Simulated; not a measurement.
# PrN, a composed functional: a self-consistent calculation at fixed positions

Program: an electronic-structure code (development build), plane waves with its own PAW datasets. The cell is a known structure type with other elements put in, then strained and with its atoms displaced. It was generated, and needn't be a real material.

## Input

Lengths are in Å, energies in eV and positions fractional. Keys for the starting density, mixing and convergence are left out.

```yaml
crystal:
  lattice:
    - [0.010206, 2.632107, 2.603213]
    - [2.610763, 0.008308, 2.605111]
    - [2.599047, 2.62229, 0.020023]
  atoms:
    - { symbol: Pr, position: [0.434159, 0.475977, 0.508097] }
    - { symbol: "N", position: [0.958948, 0.960224, 0.009505] }
kpoints:
  mp_grid: { grid: [6, 6, 6], shift: [0.5, 0.5, 0.5] }
magnetization:
  spin_polarized: false
scf:
  occupations: { method: fermi_dirac }
  lower_state_search: standard
hamiltonian:
  pseudopotentials: { kind: paw }
  xc: { exchange: r2scan, correlation: pbe }
basis:
  ecutwfc: 500
```

## Result

- Free energy: -7334.7201 eV per cell, -3667.3600 eV per atom (its zero depends on the PAW datasets)
- Energy extrapolated to zero smearing: -7334.6348 eV per cell
- Valence electrons: 18
- k-points at the start of the run: 108
- Spin: not polarised

Electrons near each atom are the smooth valence density's integral over a sphere (radii in Å: Pr 1.40, N 1.02). The spheres may overlap, only waves up to 11 Å⁻¹ are summed, and the values aren't ionic charges.

| Atom | Electrons |
|---|---|
| Pr 1 | 10.38 |
| N 2 | 4.76 |

Long-wave Fourier components of the smooth valence density, as its integral over the cell times exp(-iG·r), in electrons:

| h k l | d, Å | Re | Im |
|---|---|---|---|
| 1 1 1 | 3.023 | -1.70 | -1.23 |
| 0 1 0 | 3.011 | -2.11 | 0.04 |
| 1 0 0 | 3.008 | -1.70 | -1.35 |
| 0 0 1 | 2.993 | -2.03 | 0.07 |
| 1 0 1 | 2.623 | 7.23 | 2.19 |
| 0 1 1 | 2.600 | 7.39 | 1.02 |
| 1 1 0 | 2.594 | 6.37 | 3.83 |
| 2 1 1 | 1.851 | 2.37 | 2.54 |
| 1 -1 0 | 1.847 | 3.41 | 0.48 |
| 1 1 2 | 1.846 | 3.16 | 1.44 |
| 1 2 1 | 1.844 | 2.69 | 2.18 |
| 0 1 -1 | 1.838 | 3.31 | 0.86 |
| 1 0 -1 | 1.829 | 3.10 | 1.28 |
| 2 1 2 | 1.583 | 0.39 | 0.05 |

This state isn't known to be the ground state.
